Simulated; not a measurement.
# V6O8, r2SCAN: a self-consistent calculation at fixed positions

Program: an electronic-structure code (development build), plane waves with its own PAW datasets. The cell is a known structure type with other elements put in, then strained and with its atoms displaced. It was generated, and needn't be a real material.

## Input

Lengths are in Å, energies in eV and positions fractional. Keys for the starting density, mixing and convergence are left out.

```yaml
crystal:
  lattice:
    - [-0.127031, 4.143788, 4.191727]
    - [4.103873, -0.078791, 4.143488]
    - [4.103576, 4.095251, -0.078494]
  atoms:
    - { symbol: V, position: [0.999994, 0.017812, 0.005826] }
    - { symbol: V, position: [0.257438, 0.279768, 0.230752] }
    - { symbol: V, position: [0.625332, 0.641277, 0.615883] }
    - { symbol: V, position: [0.107388, 0.615946, 0.631896] }
    - { symbol: V, position: [0.591988, 0.658657, 0.131802] }
    - { symbol: V, position: [0.625495, 0.135581, 0.626909] }
    - { symbol: O, position: [0.355649, 0.373751, 0.39851] }
    - { symbol: O, position: [0.384163, 0.822967, 0.935848] }
    - { symbol: O, position: [0.374989, 0.368172, 0.872673] }
    - { symbol: O, position: [0.879703, 0.35925, 0.869058] }
    - { symbol: O, position: [0.875657, 0.383817, 0.39169] }
    - { symbol: O, position: [0.882232, 0.845634, 0.8684] }
    - { symbol: O, position: [0.426275, 0.849799, 0.356258] }
    - { symbol: O, position: [0.911947, 0.883978, 0.36883] }
kpoints:
  mp_grid: { grid: [4, 4, 4], shift: [0.5, 0.5, 0.0] }
magnetization:
  spin_polarized: false
scf:
  occupations: { method: fermi_dirac }
  lower_state_search: "off"
hamiltonian:
  pseudopotentials: { kind: paw }
  xc: r2scan
basis:
  ecutwfc: 500
```

## Result

- Free energy: -22057.7978 eV per cell, -1575.5570 eV per atom (its zero depends on the PAW datasets)
- Energy extrapolated to zero smearing: -22057.5367 eV per cell
- Valence electrons: 126
- k-points at the start of the run: 32
- Spin: not polarised

Electrons near each atom are the smooth valence density's integral over a sphere (radii in Å: V 1.40, O 0.95). The spheres may overlap, only waves up to 11 Å⁻¹ are summed, and the values aren't ionic charges.

| Atom | Electrons |
|---|---|
| V 1 | 13.81 |
| V 2 | 13.68 |
| V 3 | 12.65 |
| V 4 | 12.87 |
| V 5 | 13.71 |
| V 6 | 12.49 |
| O 7 | 5.89 |
| O 8 | 5.89 |
| O 9 | 5.86 |
| O 10 | 5.89 |
| O 11 | 5.77 |
| O 12 | 5.79 |
| O 13 | 5.86 |
| O 14 | 5.84 |

Long-wave Fourier components of the smooth valence density, as its integral over the cell times exp(-iG·r), in electrons:

| h k l | d, Å | Re | Im |
|---|---|---|---|
| 1 0 0 | 4.910 | -5.16 | 3.68 |
| 0 1 0 | 4.835 | -7.09 | 6.36 |
| 0 0 1 | 4.833 | -3.07 | 2.94 |
| 1 1 1 | 4.714 | -4.16 | -7.33 |
| 1 1 0 | 4.205 | -1.45 | 1.06 |
| 0 1 1 | 4.164 | 5.91 | -1.15 |
| 1 0 1 | 4.157 | -4.44 | -0.81 |
| 1 0 -1 | 3.005 | 16.7 | -6.92 |
| 1 -1 0 | 2.989 | 16.3 | 7.96 |
| 0 1 -1 | 2.968 | 15.0 | 2.58 |
| 2 1 1 | 2.945 | 15.6 | -6.02 |
| 1 2 1 | 2.915 | 15.4 | -6.54 |
| 1 1 2 | 2.898 | 15.5 | -2.81 |
| 2 1 0 | 2.554 | 20.4 | 20.5 |

This state isn't known to be the ground state.
